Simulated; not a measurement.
# AgHg2Mo, RPBE: a self-consistent calculation at fixed positions

Program: an electronic-structure code (development build), plane waves with its own PAW datasets. The cell is a known structure type with other elements put in, then strained and with its atoms displaced. It was generated, and needn't be a real material.

## Input

Lengths are in Å, energies in eV and positions fractional. Keys for the starting density, mixing and convergence are left out.

```yaml
crystal:
  lattice:
    - [4.273147, -0.066137, -0.066694]
    - [-0.066137, 4.319667, -0.025754]
    - [-0.065248, -0.025196, 4.26336]
  atoms:
    - { symbol: Ag, position: [0.005977, 0.983377, 0.00595] }
    - { symbol: Hg, position: [0.003485, 0.502471, 0.498078] }
    - { symbol: Hg, position: [0.506451, 0.004257, 0.5159] }
    - { symbol: Mo, position: [0.494974, 0.493176, 0.995663] }
kpoints:
  mp_grid: { grid: [4, 4, 4], shift: [0.5, 0.5, 0.0] }
magnetization:
  spin_polarized: false
scf:
  occupations: { method: fermi_dirac }
  lower_state_search: "off"
hamiltonian:
  pseudopotentials: { kind: paw }
  xc: rpbe
basis:
  ecutwfc: 420
```

## Result

- Free energy: -40215.3582 eV per cell, -10053.8395 eV per atom (its zero depends on the PAW datasets)
- Energy extrapolated to zero smearing: -40215.3221 eV per cell
- Valence electrons: 73
- k-points at the start of the run: 32
- Spin: not polarised

Electrons near each atom are the smooth valence density's integral over a sphere (radii in Å: Ag 1.40, Hg 1.40, Mo 1.40). The spheres may overlap, only waves up to 11 Å⁻¹ are summed, and the values aren't ionic charges.

| Atom | Electrons |
|---|---|
| Ag 1 | 18.08 |
| Hg 2 | 18.66 |
| Hg 3 | 18.66 |
| Mo 4 | 12.27 |

Long-wave Fourier components of the smooth valence density, as its integral over the cell times exp(-iG·r), in electrons:

| h k l | d, Å | Re | Im |
|---|---|---|---|
| 0 1 0 | 4.318 | 5.06 | 0.99 |
| 1 0 0 | 4.270 | 5.14 | -0.61 |
| 0 0 1 | 4.262 | -5.60 | 1.08 |
| 1 -1 0 | 3.084 | -4.97 | -1.65 |
| 1 0 -1 | 3.065 | 5.01 | 1.15 |
| 0 1 -1 | 3.052 | 4.93 | 0.42 |
| 0 1 1 | 3.014 | 5.12 | 1.85 |
| 1 1 0 | 2.990 | -4.76 | 2.72 |
| 1 0 1 | 2.970 | 4.88 | -3.00 |
| 1 -1 -1 | 2.515 | 38.0 | -0.67 |
| 1 1 -1 | 2.484 | 37.5 | 1.23 |
| 1 -1 1 | 2.483 | 37.3 | -2.94 |
| 1 1 1 | 2.413 | 36.2 | -1.02 |
| 0 2 0 | 2.159 | 31.3 | 1.60 |

This state isn't known to be the ground state.
